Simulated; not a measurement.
# Ba2Ag4S4, a composed functional: a self-consistent calculation at fixed positions

Program: an electronic-structure code (development build), plane waves with its own PAW datasets. The cell is a slab in vacuum. It was generated, and needn't be a real material.

## Input

Lengths are in Å, energies in eV and positions fractional. Keys for the starting density, mixing and convergence are left out.

```yaml
crystal:
  lattice:
    - [4.496514, 0.0, 0.0]
    - [-2.23968, 3.802243, 0.0]
    - [0.0, 0.0, 30.11683727]
  atoms:
    - { symbol: Ba, position: [0.998016, 0.007772, 0.28223415] }
    - { symbol: Ba, position: [0.954283, 0.992884, 0.53173805] }
    - { symbol: Ag, position: [0.291894, 0.661022, 0.438579] }
    - { symbol: Ag, position: [0.28881, 0.659042, 0.68702691] }
    - { symbol: Ag, position: [0.658772, 0.343439, 0.37640681] }
    - { symbol: Ag, position: [0.635682, 0.334387, 0.62771044] }
    - { symbol: S, position: [0.313491, 0.650787, 0.3445201] }
    - { symbol: S, position: [0.313123, 0.670827, 0.59599397] }
    - { symbol: S, position: [0.620046, 0.318588, 0.46951329] }
    - { symbol: S, position: [0.624814, 0.319899, 0.71776585] }
kpoints:
  mp_grid: { grid: [5, 5, 1], shift: [0.5, 0.5, 0.0] }
magnetization:
  spin_polarized: false
scf:
  occupations: { method: fermi_dirac }
  lower_state_search: "off"
hamiltonian:
  pseudopotentials: { kind: paw }
  xc: { exchange: r2scan, correlation: pbesol }
efield:
  axis: 3
  dipole_correction: true
basis:
  ecutwfc: 500
```

## Result

- Free energy: -46039.8754 eV per cell, -4603.9875 eV per atom (its zero depends on the PAW datasets)
- Energy extrapolated to zero smearing: -46039.7979 eV per cell
- Valence electrons: 120
- k-points at the start of the run: 13
- Spin: not polarised

Electrons near each atom are the smooth valence density's integral over a sphere (radii in Å: Ba 1.40, Ag 1.40, S 1.32). The spheres may overlap, only waves up to 11 Å⁻¹ are summed, and the values aren't ionic charges.

| Atom | Electrons |
|---|---|
| Ba 1 | 7.32 |
| Ba 2 | 7.35 |
| Ag 3 | 17.92 |
| Ag 4 | 17.85 |
| Ag 5 | 17.91 |
| Ag 6 | 17.93 |
| S 7 | 5.32 |
| S 8 | 5.32 |
| S 9 | 5.32 |
| S 10 | 5.06 |

Long-wave Fourier components of the smooth valence density, as its integral over the cell times exp(-iG·r), in electrons:

| h k l | d, Å | Re | Im |
|---|---|---|---|
| 0 0 1 | 30.117 | -78.3 | 6.16 |
| 0 0 2 | 15.058 | -0.05 | -0.33 |
| 0 0 3 | 10.039 | 38.6 | -15.7 |
| 0 0 4 | 7.529 | -24.2 | 25.7 |
| 0 0 5 | 6.023 | 0.88 | -17.7 |
| 0 0 6 | 5.019 | 2.08 | 0.92 |
| 0 0 7 | 4.302 | 3.25 | 5.49 |
| 1 0 0 | 3.874 | -23.6 | -5.30 |
| 1 -1 0 | 3.867 | -27.6 | -5.35 |
| 1 0 1 | 3.843 | 22.1 | -6.07 |
| 1 0 -1 | 3.843 | 11.5 | 11.1 |
| 1 -1 1 | 3.835 | 17.8 | -5.20 |
| 1 -1 -1 | 3.835 | 20.7 | 13.1 |
| 0 1 0 | 3.802 | -28.4 | -0.51 |

This state isn't known to be the ground state.
